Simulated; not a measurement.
# Ge2BaAl2, r2SCAN: a self-consistent calculation at fixed positions

Program: an electronic-structure code (development build), plane waves with its own PAW datasets. The cell is disordered. It was generated, and needn't be a real material.

## Input

Lengths are in Å, energies in eV and positions fractional. Keys for the starting density, mixing and convergence are left out.

```yaml
crystal:
  lattice:
    - [4.954768, -0.751854, 0.608633]
    - [0.581386, 4.826413, 0.251894]
    - [-0.942537, -0.031959, 5.131028]
  atoms:
    - { symbol: Ge, position: [0.785022, 0.874534, 0.161012] }
    - { symbol: Ge, position: [0.61686, 0.243518, 0.4775] }
    - { symbol: Ba, position: [0.174516, 0.672898, 0.648332] }
    - { symbol: Al, position: [0.253215, 0.125282, 0.103517] }
    - { symbol: Al, position: [0.700796, 0.377555, 0.967552] }
kpoints:
  mp_grid: { grid: [4, 4, 4], shift: [0.5, 0.0, 0.5] }
magnetization:
  spin_polarized: false
scf:
  occupations: { method: fermi_dirac }
  lower_state_search: "off"
hamiltonian:
  pseudopotentials: { kind: paw }
  xc: r2scan
basis:
  ecutwfc: 500
```

## Result

- Free energy: -15651.4416 eV per cell, -3130.2883 eV per atom (its zero depends on the PAW datasets)
- Energy extrapolated to zero smearing: -15651.4090 eV per cell
- Valence electrons: 44
- k-points at the start of the run: 32
- Spin: not polarised

Electrons near each atom are the smooth valence density's integral over a sphere (radii in Å: Ge 1.40, Ba 1.40, Al 1.40). The spheres may overlap, only waves up to 11 Å⁻¹ are summed, and the values aren't ionic charges.

| Atom | Electrons |
|---|---|
| Ge 1 | 12.91 |
| Ge 2 | 12.87 |
| Ba 3 | 7.40 |
| Al 4 | 1.98 |
| Al 5 | 2.08 |

Long-wave Fourier components of the smooth valence density, as the integral over the cell of the density times exp(-iG·r), in electrons:

| h k l | d, Å | Re | Im |
|---|---|---|---|
| 0 0 1 | 5.207 | -6.42 | -7.38 |
| 1 0 0 | 5.038 | -3.92 | 14.0 |
| 0 1 0 | 4.865 | 5.94 | -0.18 |
| 1 0 -1 | 3.729 | -4.98 | 0.26 |
| 0 1 1 | 3.594 | 6.14 | 2.35 |
| 1 -1 0 | 3.541 | -2.60 | -3.34 |
| 1 0 1 | 3.521 | 19.6 | 1.60 |
| 0 1 -1 | 3.517 | 3.04 | 19.5 |
| 1 1 0 | 3.461 | 3.61 | 19.4 |
| 1 -1 -1 | 3.007 | 9.94 | 17.9 |
| 1 1 -1 | 2.914 | -15.3 | -10.1 |
| 1 -1 1 | 2.854 | 15.7 | 0.33 |
| 1 1 1 | 2.851 | -3.93 | 0.26 |
| 0 0 2 | 2.603 | 4.18 | -7.90 |

This state isn't known to be the ground state.
